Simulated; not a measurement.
# Nd2B4Ru6, PBE: a self-consistent calculation at fixed positions

Program: an electronic-structure code (development build), plane waves with its own PAW datasets. The cell is disordered. It was generated, and needn't be a real material.

## Input

Lengths are in Å, energies in eV and positions fractional. Keys for the starting density, mixing and convergence are left out.

```yaml
crystal:
  lattice:
    - [5.1668, -0.304562, -0.562795]
    - [0.116473, 5.906738, -0.528656]
    - [0.440117, -0.406138, 5.5862]
  atoms:
    - { symbol: Nd, position: [0.657135, 0.263624, 0.900625] }
    - { symbol: Nd, position: [0.410191, 0.337841, 0.404132] }
    - { symbol: B, position: [0.41242, 0.738702, 0.262461] }
    - { symbol: B, position: [0.492611, 0.981081, 0.129776] }
    - { symbol: B, position: [0.675233, 0.985142, 0.401974] }
    - { symbol: B, position: [0.659973, 0.703618, 0.476204] }
    - { symbol: Ru, position: [0.087657, 0.003205, 0.089617] }
    - { symbol: Ru, position: [0.041288, 0.578822, 0.178952] }
    - { symbol: Ru, position: [0.206917, 0.952758, 0.574423] }
    - { symbol: Ru, position: [0.272917, 0.641869, 0.816311] }
    - { symbol: Ru, position: [0.728195, 0.739976, 0.917265] }
    - { symbol: Ru, position: [0.918022, 0.450534, 0.554981] }
kpoints:
  mp_grid: { grid: [4, 3, 3], shift: [0.5, 0.5, 0.0] }
magnetization:
  spin_polarized: false
scf:
  occupations: { method: fermi_dirac }
  lower_state_search: "off"
hamiltonian:
  pseudopotentials: { kind: paw }
  xc: pbe
basis:
  ecutwfc: 420
```

## Result

- Free energy: -50549.4415 eV per cell, -4212.4535 eV per atom (its zero depends on the PAW datasets)
- Energy extrapolated to zero smearing: -50548.9717 eV per cell
- Valence electrons: 136
- k-points at the start of the run: 18
- Spin: not polarised

Electrons near each atom are the smooth valence density's integral over a sphere (radii in Å: Nd 1.40, B 1.15, Ru 1.40). The spheres may overlap, only waves up to 11 Å⁻¹ are summed, and the values aren't ionic charges.

| Atom | Electrons |
|---|---|
| Nd 1 | 11.80 |
| Nd 2 | 12.07 |
| B 3 | 3.17 |
| B 4 | 3.35 |
| B 5 | 2.82 |
| B 6 | 3.03 |
| Ru 7 | 15.27 |
| Ru 8 | 15.49 |
| Ru 9 | 15.02 |
| Ru 10 | 15.47 |
| Ru 11 | 15.50 |
| Ru 12 | 15.47 |

Long-wave Fourier components of the smooth valence density, as its integral over the cell times exp(-iG·r), in electrons:

| h k l | d, Å | Re | Im |
|---|---|---|---|
| 0 1 0 | 5.853 | -10.7 | 15.3 |
| 0 0 1 | 5.544 | 6.74 | 4.77 |
| 1 0 0 | 5.202 | 14.4 | -10.9 |
| 0 1 -1 | 4.391 | 12.9 | 17.3 |
| 1 -1 0 | 3.955 | -10.1 | -18.6 |
| 1 0 -1 | 3.853 | 6.29 | 18.1 |
| 1 1 0 | 3.825 | 2.60 | -2.08 |
| 0 1 1 | 3.737 | -0.50 | 10.4 |
| 1 0 1 | 3.737 | -3.00 | 2.07 |
| 1 -1 1 | 3.357 | 3.30 | 1.30 |
| 1 1 -1 | 3.353 | -1.16 | 0.41 |
| 1 -1 -1 | 3.098 | 10.7 | 11.9 |
| 1 1 1 | 2.977 | 12.4 | 18.9 |
| 0 2 0 | 2.926 | 9.98 | -1.65 |

This state isn't known to be the ground state.
